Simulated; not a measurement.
# IrP, PBE +U: a self-consistent calculation at fixed positions

Program: an electronic-structure code (development build), plane waves with its own PAW datasets. The cell is a known structure type with other elements put in, then strained and with its atoms displaced. It was generated, and needn't be a real material.

## Input

Lengths are in Å, energies in eV and positions fractional. Keys for the starting density, mixing and convergence are left out.

```yaml
crystal:
  lattice:
    - [0.009087, 2.743608, 2.745588]
    - [2.7641, -0.006676, 2.76135]
    - [2.760913, 2.756184, -0.003489]
  atoms:
    - { symbol: Ir, position: [0.002445, 0.969908, 0.005714] }
    - { symbol: P, position: [0.288772, 0.260729, 0.20722] }
kpoints:
  mp_grid: { grid: [6, 6, 6], shift: [0.5, 0.5, 0.0] }
magnetization:
  spin_polarized: false
scf:
  occupations: { method: fermi_dirac }
  lower_state_search: "off"
hamiltonian:
  pseudopotentials: { kind: paw }
  xc: pbe
  hubbard: { projectors: atomic, sites: [{ species: Ir, l: d, u_eff: 3.62 }] }
basis:
  ecutwfc: 420
```

## Result

- Free energy: -12689.2689 eV per cell, -6344.6344 eV per atom (its zero depends on the PAW datasets)
- Energy extrapolated to zero smearing: -12689.2514 eV per cell
- Valence electrons: 22
- k-points at the start of the run: 108
- Spin: not polarised

Electrons near each atom are the smooth valence density's integral over a sphere (radii in Å: Ir 1.40, P 1.39). The spheres may overlap, only waves up to 11 Å⁻¹ are summed, and the values aren't ionic charges.

| Atom | Electrons |
|---|---|
| Ir 1 | 16.11 |
| P 2 | 4.83 |

Eigenvalues of the Hubbard occupation matrices (for one spin):

- Ir 1 5d: 0.84 0.84 0.85 0.93 0.94

Long-wave Fourier components of the smooth valence density, as its integral over the cell times exp(-iG·r), in electrons:

| h k l | d, Å | Re | Im |
|---|---|---|---|
| 0 1 0 | 3.192 | 10.2 | 0.11 |
| 0 0 1 | 3.187 | 11.0 | -2.23 |
| 1 1 1 | 3.181 | 10.5 | 3.35 |
| 1 0 0 | 3.167 | 10.0 | -1.96 |
| 0 1 1 | 2.758 | 7.69 | 1.11 |
| 1 1 0 | 2.755 | 7.69 | 2.04 |
| 1 0 1 | 2.753 | 7.75 | -0.50 |
| 0 1 -1 | 1.954 | 5.56 | 1.12 |
| 1 2 1 | 1.954 | 5.41 | 1.71 |
| 1 1 2 | 1.951 | 5.68 | 0.62 |
| 1 -1 0 | 1.946 | 5.51 | -1.14 |
| 1 0 -1 | 1.945 | 5.62 | -0.02 |
| 2 1 1 | 1.941 | 5.57 | 0.58 |
| 1 2 0 | 1.666 | 3.61 | 1.27 |

This state isn't known to be the ground state.
